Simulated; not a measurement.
# Si2Pt2Mn2, PBE: a self-consistent calculation at fixed positions

Program: an electronic-structure code (development build), plane waves with its own PAW datasets. The cell is a known structure type with other elements put in, then strained and with its atoms displaced. It was generated, and needn't be a real material.

## Input

Lengths are in Å, energies in eV and positions fractional. Keys for the starting density, mixing and convergence are left out.

```yaml
crystal:
  lattice:
    - [4.164533, 0.0049, 0.003426]
    - [-2.078022, 3.598689, -0.070836]
    - [0.004414, -0.102831, 5.377811]
  atoms:
    - { symbol: Si, position: [0.351642, 0.733372, 0.726793] }
    - { symbol: Si, position: [0.643722, 0.257892, 0.226654] }
    - { symbol: Pt, position: [0.306369, 0.665745, 0.219356] }
    - { symbol: Pt, position: [0.589988, 0.278636, 0.770117] }
    - { symbol: Mn, position: [0.024291, 0.016292, 0.993144] }
    - { symbol: Mn, position: [0.988144, 0.959114, 0.514498] }
kpoints:
  mp_grid: { grid: [5, 5, 4], shift: [0.5, 0.0, 0.5] }
magnetization:
  spin_polarized: false
scf:
  occupations: { method: fermi_dirac }
  lower_state_search: "off"
hamiltonian:
  pseudopotentials: { kind: paw }
  xc: pbe
basis:
  ecutwfc: 420
```

## Result

- Free energy: -34114.0544 eV per cell, -5685.6757 eV per atom (its zero depends on the PAW datasets)
- Energy extrapolated to zero smearing: -34113.9061 eV per cell
- Valence electrons: 74
- k-points at the start of the run: 50
- Spin: not polarised

Electrons near each atom are the smooth valence density's integral over a sphere (radii in Å: Si 1.40, Pt 1.40, Mn 1.40). The spheres may overlap, only waves up to 11 Å⁻¹ are summed, and the values aren't ionic charges.

| Atom | Electrons |
|---|---|
| Si 1 | 4.55 |
| Si 2 | 4.12 |
| Pt 3 | 17.44 |
| Pt 4 | 17.63 |
| Mn 5 | 14.91 |
| Mn 6 | 14.65 |

Long-wave Fourier components of the smooth valence density, as its integral over the cell times exp(-iG·r), in electrons:

| h k l | d, Å | Re | Im |
|---|---|---|---|
| 0 0 1 | 5.375 | 4.87 | 1.94 |
| 1 0 0 | 3.608 | 5.93 | -6.03 |
| 1 -1 0 | 3.601 | 7.68 | -4.60 |
| 0 1 0 | 3.599 | 13.9 | 0.25 |
| 0 1 -1 | 3.045 | -18.6 | -8.57 |
| 1 0 -1 | 3.021 | 12.2 | 0.68 |
| 1 -1 1 | 3.021 | 15.5 | 5.64 |
| 1 0 1 | 2.972 | -15.9 | -7.27 |
| 1 -1 -1 | 2.963 | -18.5 | -2.59 |
| 0 1 1 | 2.939 | 16.3 | 1.18 |
| 0 0 2 | 2.687 | -0.66 | -2.64 |
| 0 1 -2 | 2.194 | 15.8 | 2.00 |
| 1 -1 2 | 2.175 | 26.8 | -0.14 |
| 1 0 -2 | 2.174 | 27.8 | 3.22 |

This state isn't known to be the ground state.
